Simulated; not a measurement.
# Bi4Fe4O12, PBE +U: a self-consistent calculation at fixed positions

Program: an electronic-structure code (development build), plane waves with its own PAW datasets. The cell matches entry 2102918 of the Crystallography Open Database, at 1.049 times its volume per atom.

## Input

Lengths are in Å, energies in eV and positions fractional. Keys for the starting density, mixing and convergence are left out.

```yaml
crystal:
  lattice:
    - [2.85465271, -1.64813754, 9.4722207]
    - [-2.85465271, 1.64813754, 4.73611035]
    - [2.85465271, 4.94441263, 0.0]
  atoms:
    - { symbol: Bi, position: [0.0, 0.0, 0.0] }
    - { symbol: Bi, position: [0.5, 0.0, 0.5] }
    - { symbol: Bi, position: [0.0, 0.5, 0.5] }
    - { symbol: Bi, position: [0.5, 0.5, 0.0] }
    - { symbol: Fe, position: [0.22288, 0.22288, 0.0], spin: 4.0 }
    - { symbol: Fe, position: [0.72288, 0.22288, 0.5], spin: -4.0 }
    - { symbol: Fe, position: [0.22288, 0.72288, 0.5], spin: 4.0 }
    - { symbol: Fe, position: [0.72288, 0.72288, 0.0], spin: -4.0 }
    - { symbol: O, position: [0.17204, 0.52224, 0.2336] }
    - { symbol: O, position: [0.67204, 0.52224, 0.7336] }
    - { symbol: O, position: [0.23034, 0.40564, 0.7081] }
    - { symbol: O, position: [0.73034, 0.40564, 0.2081] }
    - { symbol: O, position: [0.46394, 0.93844, 0.0583] }
    - { symbol: O, position: [0.96394, 0.93844, 0.5583] }
    - { symbol: O, position: [0.17204, 0.02224, 0.2664] }
    - { symbol: O, position: [0.67204, 0.02224, 0.7664] }
    - { symbol: O, position: [0.23034, 0.90564, 0.7919] }
    - { symbol: O, position: [0.73034, 0.90564, 0.2919] }
    - { symbol: O, position: [0.46394, 0.43844, 0.4417] }
    - { symbol: O, position: [0.96394, 0.43844, 0.9417] }
kpoints:
  mp_grid: { grid: [3, 4, 3], shift: [0.0, 0.0, 0.5] }
magnetization:
  spin_polarized: true
scf:
  occupations: { method: methfessel_paxton, width: 0.0654 }
hamiltonian:
  pseudopotentials: { kind: paw }
  xc: pbe
  hubbard:
    projectors: all-electron-ortho-atomic
    sites: [{ species: Fe, l: d, u_eff: 2.42 }]
basis:
  ecutwfc: 420
```

## Result

- Free energy: -74307.3942 eV per cell, -3715.3697 eV per atom (its zero depends on the PAW datasets)
- Energy extrapolated to zero smearing: -74307.3942 eV per cell
- Valence electrons: 196
- k-points at the start of the run: 19 (the crystal's symmetry wasn't imposed)
- Spin: collinear
- Total spin moment of the cell: about 0.0 μB

Electrons near each atom are the smooth valence density's integral over a sphere (radii in Å: Bi 1.40, Fe 1.40, O 0.95). The spheres may overlap, only waves up to 11 Å⁻¹ are summed, and the values aren't ionic charges. The spin moments are the program's own, from other spheres that don't overlap.

| Atom | Electrons | Spin moment, μB |
|---|---|---|
| Bi 1 | 12.53 | 0.00 |
| Bi 2 | 12.53 | 0.00 |
| Bi 3 | 12.53 | 0.00 |
| Bi 4 | 12.53 | 0.00 |
| Fe 5 | 15.58 | -3.75 |
| Fe 6 | 15.58 | -3.75 |
| Fe 7 | 15.58 | 3.75 |
| Fe 8 | 15.58 | 3.75 |
| O 9 | 5.63 | -0.06 |
| O 10 | 5.63 | -0.06 |
| O 11 | 5.63 | -0.06 |
| O 12 | 5.63 | -0.06 |
| O 13 | 5.63 | -0.06 |
| O 14 | 5.63 | -0.06 |
| O 15 | 5.63 | 0.06 |
| O 16 | 5.63 | 0.06 |
| O 17 | 5.63 | 0.06 |
| O 18 | 5.63 | 0.06 |
| O 19 | 5.63 | 0.06 |
| O 20 | 5.63 | 0.06 |

Long-wave Fourier components of the smooth valence density, as its integral over the cell times exp(-iG·r), in electrons:

| h k l | d, Å | Re | Im |
|---|---|---|---|
| 1 1 1 | 4.058 | -21.1 | -30.3 |
| 1 1 -1 | 4.058 | -21.1 | -30.3 |
| 2 0 0 | 4.058 | -21.1 | -30.3 |
| 3 1 -1 | 2.885 | 54.1 | 15.6 |
| 3 1 1 | 2.885 | 54.1 | 15.6 |
| 2 2 0 | 2.885 | 54.1 | 15.6 |
| 0 0 2 | 2.855 | 53.9 | 0.00 |
| 1 -1 -1 | 2.855 | 53.9 | 0.00 |
| 1 -1 1 | 2.855 | 53.9 | 0.00 |
| 2 1 -2 | 2.445 | -15.8 | 14.0 |
| 2 1 2 | 2.445 | 15.8 | -14.0 |
| 1 2 1 | 2.445 | -15.8 | 14.0 |
| 3 0 -1 | 2.445 | 15.8 | -14.0 |
| 1 2 -1 | 2.445 | 15.8 | -14.0 |

This state isn't known to be the ground state.
